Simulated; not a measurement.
# Ag5Ba2LaS6, PBE: a self-consistent calculation at fixed positions

Program: an electronic-structure code (development build), plane waves with its own PAW datasets. The cell is a slab in vacuum. It was generated, and needn't be a real material.

## Input

Lengths are in Å, energies in eV and positions fractional. Keys for the starting density, mixing and convergence are left out.

```yaml
crystal:
  lattice:
    - [4.238186, 0.0, 0.0]
    - [-2.243213, 6.993288, 0.0]
    - [0.0, 0.0, 26.49894709]
  atoms:
    - { symbol: Ag, position: [0.042055, 0.084311, 0.44732482] }
    - { symbol: Ag, position: [0.021217, 0.067014, 0.66342276] }
    - { symbol: Ag, position: [0.016806, 0.080601, 0.55447547] }
    - { symbol: Ba, position: [0.271502, 0.613269, 0.67857438] }
    - { symbol: Ba, position: [0.758766, 0.53722, 0.43072385] }
    - { symbol: La, position: [0.50631, 0.018244, 0.34180675] }
    - { symbol: S, position: [0.176828, 0.374389, 0.5121718] }
    - { symbol: S, position: [0.864105, 0.771825, 0.597368] }
    - { symbol: S, position: [0.120979, 0.280599, 0.36165462] }
    - { symbol: S, position: [0.858501, 0.738447, 0.32142562] }
    - { symbol: Ag, position: [0.366231, 0.766414, 0.53708602] }
    - { symbol: Ag, position: [0.689569, 0.37817, 0.56907105] }
    - { symbol: S, position: [0.430034, 0.872576, 0.44637044] }
    - { symbol: S, position: [0.624959, 0.28045, 0.66355858] }
kpoints:
  mp_grid: { grid: [5, 3, 1], shift: [0.5, 0.0, 0.0] }
magnetization:
  spin_polarized: false
scf:
  occupations: { method: fermi_dirac }
hamiltonian:
  pseudopotentials: { kind: paw }
  xc: pbe
basis:
  ecutwfc: 420
efield:
  axis: 3
  dipole_correction: true
```

## Result

- Free energy: -61526.0512 eV per cell, -4394.7179 eV per atom (its zero depends on the PAW datasets)
- Energy extrapolated to zero smearing: -61525.9945 eV per cell
- Valence electrons: 162
- k-points at the start of the run: 8
- Spin: not polarised

Electrons near each atom are the smooth valence density's integral over a sphere (radii in Å: Ag 1.40, Ba 1.40, La 1.40, S 1.32). The spheres may overlap, only waves up to 11 Å⁻¹ are summed, and the values aren't ionic charges.

| Atom | Electrons |
|---|---|
| Ag 1 | 18.06 |
| Ag 2 | 17.97 |
| Ag 3 | 18.15 |
| Ba 4 | 7.33 |
| Ba 5 | 7.35 |
| La 6 | 8.15 |
| S 7 | 5.40 |
| S 8 | 5.32 |
| S 9 | 5.31 |
| S 10 | 5.20 |
| Ag 11 | 17.99 |
| Ag 12 | 18.01 |
| S 13 | 5.36 |
| S 14 | 5.27 |

Long-wave Fourier components of the smooth valence density, as its integral over the cell times exp(-iG·r), in electrons:

| h k l | d, Å | Re | Im |
|---|---|---|---|
| 0 0 1 | 26.499 | -126 | 21.3 |
| 0 0 2 | 13.249 | 49.9 | -27.6 |
| 0 0 3 | 8.833 | 4.71 | 19.4 |
| 0 1 0 | 6.993 | 28.9 | -13.1 |
| 0 1 1 | 6.762 | -14.8 | 9.48 |
| 0 1 -1 | 6.762 | -28.0 | 11.2 |
| 0 0 4 | 6.625 | -10.5 | -10.5 |
| 0 1 2 | 6.185 | -0.39 | -0.51 |
| 0 1 -2 | 6.185 | 11.4 | -5.44 |
| 0 1 3 | 5.483 | 4.25 | -11.5 |
| 0 1 -3 | 5.483 | 6.69 | -0.24 |
| 0 0 5 | 5.300 | -6.70 | 11.7 |
| 0 1 4 | 4.809 | 3.57 | 20.4 |
| 0 1 -4 | 4.809 | -10.2 | 1.15 |

This state isn't known to be the ground state.
